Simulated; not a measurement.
# S8Sb4Cs4As, r2SCAN: a self-consistent calculation at fixed positions

Program: an electronic-structure code (development build), plane waves with its own PAW datasets. The cell is a crystal's, with a point defect. It was generated, and needn't be a real material.

## Input

Lengths are in Å, energies in eV and positions fractional. Keys for the starting density, mixing and convergence are left out.

```yaml
crystal:
  lattice:
    - [7.042196, -0.051237, 0.018011]
    - [-0.071016, 10.008056, 0.072379]
    - [-1.507273, 0.067046, 7.540061]
  atoms:
    - { symbol: S, position: [0.471913, 0.270697, 0.326464] }
    - { symbol: S, position: [0.094281, 0.76614, 0.703499] }
    - { symbol: S, position: [0.524041, 0.752381, 0.650447] }
    - { symbol: S, position: [0.952725, 0.23346, 0.32895] }
    - { symbol: Sb, position: [0.141172, 0.15468, 0.130129] }
    - { symbol: Sb, position: [0.336798, 0.641627, 0.877126] }
    - { symbol: Sb, position: [0.830135, 0.81041, 0.875013] }
    - { symbol: Sb, position: [0.637077, 0.34596, 0.099469] }
    - { symbol: S, position: [0.309012, 0.441852, 0.801891] }
    - { symbol: S, position: [0.151591, 0.93143, 0.175055] }
    - { symbol: S, position: [0.671266, 0.556924, 0.168727] }
    - { symbol: S, position: [0.772868, 0.061103, 0.793333] }
    - { symbol: Cs, position: [0.181994, 0.570489, 0.342997] }
    - { symbol: Cs, position: [0.259223, 0.067475, 0.656462] }
    - { symbol: Cs, position: [0.811484, 0.412737, 0.645162] }
    - { symbol: Cs, position: [0.724912, 0.92823, 0.321974] }
    - { symbol: As, position: [0.876529, 0.624518, 0.060436] }
kpoints:
  mp_grid: { grid: [3, 2, 3], shift: [0.5, 0.5, 0.5] }
magnetization:
  spin_polarized: false
scf:
  occupations: { method: fermi_dirac }
  lower_state_search: "off"
hamiltonian:
  pseudopotentials: { kind: paw }
  xc: r2scan
total_charge: 2
basis:
  ecutwfc: 500
```

## Result

- Free energy: -60869.8081 eV per cell, -3580.5769 eV per atom (its zero depends on the PAW datasets)
- Energy extrapolated to zero smearing: -60869.7105 eV per cell
- Valence electrons: 157
- k-points at the start of the run: 9
- Spin: not polarised

Electrons near each atom are the smooth valence density's integral over a sphere (radii in Å: S 1.32, Sb 1.40, Cs 1.40, As 1.40). The spheres may overlap, only waves up to 11 Å⁻¹ are summed, and the values aren't ionic charges.

| Atom | Electrons |
|---|---|
| S 1 | 5.26 |
| S 2 | 5.37 |
| S 3 | 5.22 |
| S 4 | 5.31 |
| Sb 5 | 13.09 |
| Sb 6 | 13.42 |
| Sb 7 | 13.07 |
| Sb 8 | 13.18 |
| S 9 | 5.53 |
| S 10 | 5.33 |
| S 11 | 5.95 |
| S 12 | 5.06 |
| Cs 13 | 6.70 |
| Cs 14 | 6.67 |
| Cs 15 | 6.67 |
| Cs 16 | 6.66 |
| As 17 | 14.79 |

Long-wave Fourier components of the smooth valence density, as its integral over the cell times exp(-iG·r), in electrons:

| h k l | d, Å | Re | Im |
|---|---|---|---|
| 0 1 0 | 10.007 | -12.9 | 10.5 |
| 0 0 1 | 7.543 | 34.8 | -3.84 |
| 1 0 0 | 6.909 | 11.6 | 8.62 |
| 0 1 1 | 6.066 | -38.1 | 11.3 |
| 0 1 -1 | 5.981 | 14.2 | 9.21 |
| 1 -1 0 | 5.715 | 16.8 | -12.3 |
| 1 0 -1 | 5.670 | 1.05 | 16.1 |
| 1 1 0 | 5.656 | 6.02 | 1.63 |
| 0 2 0 | 5.003 | -10.4 | -13.6 |
| 1 -1 -1 | 4.977 | 32.7 | -10.8 |
| 1 1 -1 | 4.891 | 12.9 | -0.66 |
| 1 0 1 | 4.665 | 11.0 | 3.89 |
| 1 1 1 | 4.231 | -8.39 | 5.72 |
| 1 -1 1 | 4.226 | 0.14 | -18.9 |

This state isn't known to be the ground state.
